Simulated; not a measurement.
# Au4I4, a composed functional: a self-consistent calculation at fixed positions

Program: an electronic-structure code (development build), plane waves with its own PAW datasets. The cell is strained, with displaced atoms. It was generated, and needn't be a real material.

## Input

Lengths are in Å, energies in eV and positions fractional. Keys for the starting density, mixing and convergence are left out.

```yaml
crystal:
  lattice:
    - [4.352121, 0.012014, 0.001119]
    - [0.012014, 4.335513, 0.003247]
    - [0.003533, 0.010247, 13.765283]
  atoms:
    - { symbol: Au, position: [0.039606, 0.905332, 0.001475] }
    - { symbol: Au, position: [0.500592, 0.032418, 0.500068] }
    - { symbol: Au, position: [0.465396, 0.569289, 0.998665] }
    - { symbol: Au, position: [0.985537, 0.541497, 0.51619] }
    - { symbol: I, position: [0.266883, 0.183034, 0.158062] }
    - { symbol: I, position: [0.294941, 0.321714, 0.636458] }
    - { symbol: I, position: [0.787578, 0.73811, 0.334898] }
    - { symbol: I, position: [0.652986, 0.727901, 0.855715] }
kpoints:
  mp_grid: { grid: [3, 3, 1], shift: [0, 0, 0] }
magnetization:
  spin_polarized: false
scf:
  occupations: { method: gaussian, width: 0.0286 }
hamiltonian:
  pseudopotentials: { kind: paw }
  xc:
    exchange: pbe
    correlation: pbe
    exx: { coeff: 0.492, omega: 0.235 }
basis:
  ecutwfc: 420
```

## Result

The hybrid ran on the mesh above. Its free energy and density were then corrected to a 4×4×2 mesh, by adding the change that a PBE run showed between the two meshes.

- Free energy: -82707.1796 eV per cell, -10338.3975 eV per atom (its zero depends on the PAW datasets)
- Valence electrons: 144
- k-points at the start of the run: 5
- Spin: not polarised

Electrons near each atom are the smooth valence density's integral over a sphere (radii in Å: Au 1.40, I 1.40). The spheres may overlap, only waves up to 11 Å⁻¹ are summed, and the values aren't ionic charges.

| Atom | Electrons |
|---|---|
| Au 1 | 18.01 |
| Au 2 | 17.89 |
| Au 3 | 18.28 |
| Au 4 | 18.01 |
| I 5 | 15.08 |
| I 6 | 15.39 |
| I 7 | 15.06 |
| I 8 | 15.40 |

Long-wave Fourier components of the smooth valence density, as its integral over the cell times exp(-iG·r), in electrons:

| h k l | d, Å | Re | Im |
|---|---|---|---|
| 0 0 1 | 13.765 | 0.09 | -0.74 |
| 0 0 2 | 6.883 | 49.1 | -4.34 |
| 0 0 3 | 4.588 | -0.07 | 14.7 |
| 1 0 0 | 4.352 | -9.48 | -7.55 |
| 0 1 0 | 4.335 | -4.02 | 17.6 |
| 1 0 1 | 4.150 | -3.42 | -15.4 |
| 1 0 -1 | 4.149 | -5.28 | 1.69 |
| 0 1 1 | 4.137 | 4.02 | 5.26 |
| 0 1 -1 | 4.133 | 4.88 | 26.6 |
| 1 0 2 | 3.679 | -40.2 | -9.56 |
| 1 0 -2 | 3.678 | 41.8 | -3.60 |
| 0 1 2 | 3.671 | -42.0 | 12.0 |
| 0 1 -2 | 3.666 | 40.0 | 11.0 |
| 0 0 4 | 3.441 | 16.6 | -8.63 |

This state isn't known to be the ground state.
